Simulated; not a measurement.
# SnH6K2O6, a composed functional: a self-consistent calculation at fixed positions

Program: an electronic-structure code (development build), plane waves with its own PAW datasets. The cell comes from a database entry, at a slightly scaled volume.

## Input

Lengths are in Å, energies in eV and positions fractional. Keys for the starting density, mixing and convergence are left out.

```yaml
crystal:
  lattice:
    - [3.252838, 1.878023, 4.247934]
    - [-3.252838, 1.878023, 4.247934]
    - [0.0, -3.756055, 4.247934]
  atoms:
    - { symbol: Sn, position: [0.0, 0.0, 0.0] }
    - { symbol: H, position: [0.23731, 0.359005, 0.797866] }
    - { symbol: H, position: [0.797866, 0.23731, 0.359005] }
    - { symbol: H, position: [0.359005, 0.797866, 0.23731] }
    - { symbol: H, position: [0.76269, 0.640995, 0.202134] }
    - { symbol: H, position: [0.202134, 0.76269, 0.640995] }
    - { symbol: H, position: [0.640995, 0.202134, 0.76269] }
    - { symbol: K, position: [0.28715, 0.28715, 0.28715] }
    - { symbol: K, position: [0.71285, 0.71285, 0.71285] }
    - { symbol: O, position: [0.296, 0.1778, 0.7986] }
    - { symbol: O, position: [0.7986, 0.296, 0.1778] }
    - { symbol: O, position: [0.1778, 0.7986, 0.296] }
    - { symbol: O, position: [0.704, 0.8222, 0.2014] }
    - { symbol: O, position: [0.2014, 0.704, 0.8222] }
    - { symbol: O, position: [0.8222, 0.2014, 0.704] }
kpoints:
  mp_grid: { grid: [4, 4, 4], shift: [0.0, 0.0, 0.0] }
magnetization:
  spin_polarized: false
scf:
  occupations: { method: gaussian, width: 0.2549 }
  lower_state_search: "off"
hamiltonian:
  pseudopotentials: { kind: paw }
  xc: { exchange: r2scan, correlation: pbesol }
basis:
  ecutwfc: 500
```

## Result

- Free energy: -12662.1004 eV per cell, -844.1400 eV per atom (its zero depends on the PAW datasets)
- Energy extrapolated to zero smearing: -12662.1004 eV per cell
- Valence electrons: 74
- k-points at the start of the run: 14
- Spin: not polarised

Electrons near each atom are the smooth valence density's integral over a sphere (radii in Å: Sn 1.40, H 0.66, K 1.40, O 0.95). The spheres may overlap, only waves up to 11 Å⁻¹ are summed, and the values aren't ionic charges.

| Atom | Electrons |
|---|---|
| Sn 1 | 12.76 |
| H 2 | 1.07 |
| H 3 | 1.07 |
| H 4 | 1.07 |
| H 5 | 1.07 |
| H 6 | 1.07 |
| H 7 | 1.07 |
| K 8 | 7.85 |
| K 9 | 7.85 |
| O 10 | 5.92 |
| O 11 | 5.92 |
| O 12 | 5.92 |
| O 13 | 5.92 |
| O 14 | 5.92 |
| O 15 | 5.92 |

Long-wave Fourier components of the smooth valence density, as its integral over the cell times exp(-iG·r), in electrons:

| h k l | d, Å | Re | Im |
|---|---|---|---|
| 0 0 1 | 5.153 | 12.5 | 0.00 |
| 1 0 0 | 5.153 | 12.5 | 0.00 |
| 0 1 0 | 5.153 | 12.5 | 0.00 |
| 1 1 1 | 4.248 | 10.7 | 0.00 |
| 1 0 1 | 4.221 | 8.33 | 0.00 |
| 0 1 1 | 4.221 | 8.33 | 0.00 |
| 1 1 0 | 4.221 | 8.33 | 0.00 |
| 0 1 -1 | 3.253 | 8.69 | 0.00 |
| 1 0 -1 | 3.253 | 8.69 | 0.00 |
| 1 -1 0 | 3.253 | 8.69 | 0.00 |
| 1 1 2 | 2.773 | 4.33 | 0.00 |
| 2 1 1 | 2.773 | 4.33 | 0.00 |
| 1 2 1 | 2.773 | 4.33 | 0.00 |
| 1 1 -1 | 2.751 | 5.93 | 0.00 |

This state isn't known to be the ground state.
